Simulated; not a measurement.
# F2O2KMo, r2SCAN: a self-consistent calculation at fixed positions

Program: an electronic-structure code (development build), plane waves with its own PAW datasets. The cell is a known structure type with other elements put in, at an estimated volume. It was generated, and needn't be a real material.

## Input

Lengths are in Å, energies in eV and positions fractional. Keys for the starting density, mixing and convergence are left out.

```yaml
crystal:
  lattice:
    - [1.25531976, -3.83497623, 0.0]
    - [0.0, 2.12294132, -3.43161866]
    - [5.23024282, 3.83497623, 0.0]
  atoms:
    - { symbol: F, position: [0.356, 0.644, 0.068] }
    - { symbol: F, position: [0.644, 0.356, 0.932] }
    - { symbol: O, position: [0.102, 0.898, 0.306] }
    - { symbol: O, position: [0.898, 0.102, 0.694] }
    - { symbol: K, position: [0.5, 0.5, 0.5] }
    - { symbol: Mo, position: [0.0, 0.0, 0.0] }
kpoints:
  mp_grid: { grid: [5, 5, 3], shift: [0.5, 0.5, 0.5] }
magnetization:
  spin_polarized: false
scf:
  occupations: { method: fermi_dirac }
  lower_state_search: "off"
hamiltonian:
  pseudopotentials: { kind: paw }
  xc: r2scan
basis:
  ecutwfc: 500
```

## Result

- Free energy: -9267.7801 eV per cell, -1544.6300 eV per atom (its zero depends on the PAW datasets)
- Energy extrapolated to zero smearing: -9267.7426 eV per cell
- Valence electrons: 49
- k-points at the start of the run: 24
- Spin: not polarised

Electrons near each atom are the smooth valence density's integral over a sphere (radii in Å: F 0.96, O 0.95, K 1.40, Mo 1.40). The spheres may overlap, only waves up to 11 Å⁻¹ are summed, and the values aren't ionic charges.

| Atom | Electrons |
|---|---|
| F 1 | 6.69 |
| F 2 | 6.69 |
| O 3 | 5.65 |
| O 4 | 5.65 |
| K 5 | 7.93 |
| Mo 6 | 12.69 |

Long-wave Fourier components of the smooth valence density, as its integral over the cell times exp(-iG·r), in electrons:

| h k l | d, Å | Re | Im |
|---|---|---|---|
| 0 0 1 | 6.053 | 12.0 | 0.00 |
| 1 0 0 | 3.432 | 3.37 | 0.00 |
| 0 1 0 | 3.432 | 3.37 | 0.00 |
| 1 -1 -1 | 3.432 | 3.38 | 0.00 |
| 1 0 -1 | 3.261 | 13.6 | 0.00 |
| 0 1 1 | 3.261 | 13.6 | 0.00 |
| 1 -1 0 | 3.261 | 13.6 | 0.00 |
| 0 0 2 | 3.026 | 12.8 | 0.00 |
| 0 1 -1 | 2.769 | -4.80 | 0.00 |
| 1 0 1 | 2.769 | -4.80 | 0.00 |
| 1 -1 -2 | 2.769 | -4.80 | 0.00 |
| 1 0 -2 | 2.518 | -4.04 | 0.00 |
| 0 1 2 | 2.518 | -4.04 | 0.00 |
| 1 -1 1 | 2.518 | -4.04 | 0.00 |

This state isn't known to be the ground state.
